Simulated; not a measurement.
# PbOYb3, r2SCAN: a self-consistent calculation at fixed positions

Program: an electronic-structure code (development build), plane waves with its own PAW datasets. The cell is strained, with displaced atoms. It was generated, and needn't be a real material.

## Input

Lengths are in Å, energies in eV and positions fractional. Keys for the starting density, mixing and convergence are left out.

```yaml
crystal:
  lattice:
    - [4.810796, -0.124118, 0.074397]
    - [-0.124118, 5.044616, 0.033889]
    - [0.074397, 0.033889, 4.804348]
  atoms:
    - { symbol: Pb, position: [0.00865, 0.974337, 0.038017] }
    - { symbol: O, position: [0.508895, 0.501149, 0.512147] }
    - { symbol: Yb, position: [0.986742, 0.458191, 0.499655] }
    - { symbol: Yb, position: [0.498407, 0.987266, 0.453748] }
    - { symbol: Yb, position: [0.491839, 0.51396, 0.989496] }
kpoints:
  mp_grid: { grid: [4, 4, 4], shift: [0.5, 0.5, 0.5] }
magnetization:
  spin_polarized: false
scf:
  occupations: { method: fermi_dirac, width: 0.019 }
  lower_state_search: standard
hamiltonian:
  pseudopotentials: { kind: paw }
  xc: r2scan
basis:
  ecutwfc: 500
```

## Result

- Free energy: -53912.4727 eV per cell, -10782.4945 eV per atom (its zero depends on the PAW datasets)
- Energy extrapolated to zero smearing: -53912.4727 eV per cell
- Valence electrons: 92
- k-points at the start of the run: 32
- Spin: not polarised

Electrons near each atom are the smooth valence density's integral over a sphere (radii in Å: Pb 1.40, O 0.95, Yb 1.40). The spheres may overlap, only waves up to 11 Å⁻¹ are summed, and the values aren't ionic charges.

| Atom | Electrons |
|---|---|
| Pb 1 | 12.22 |
| O 2 | 5.69 |
| Yb 3 | 22.13 |
| Yb 4 | 22.11 |
| Yb 5 | 22.14 |

Long-wave Fourier components of the smooth valence density, as its integral over the cell times exp(-iG·r), in electrons:

| h k l | d, Å | Re | Im |
|---|---|---|---|
| 0 1 0 | 5.039 | -14.2 | -0.06 |
| 1 0 0 | 4.804 | -14.8 | 0.16 |
| 0 0 1 | 4.802 | -14.2 | -6.67 |
| 1 -1 0 | 3.569 | -4.23 | 4.85 |
| 0 1 1 | 3.503 | -3.67 | -2.50 |
| 1 0 1 | 3.451 | -5.29 | -1.49 |
| 0 1 -1 | 3.451 | -4.94 | 14.7 |
| 1 1 0 | 3.393 | -3.24 | -7.61 |
| 1 0 -1 | 3.344 | -5.10 | -4.37 |
| 1 -1 1 | 2.882 | 49.4 | 1.39 |
| 1 -1 -1 | 2.847 | 49.3 | -7.32 |
| 1 1 1 | 2.814 | 48.1 | 11.5 |
| 1 1 -1 | 2.730 | 47.4 | 2.77 |
| 0 2 0 | 2.520 | 51.5 | 9.02 |

This state isn't known to be the ground state.
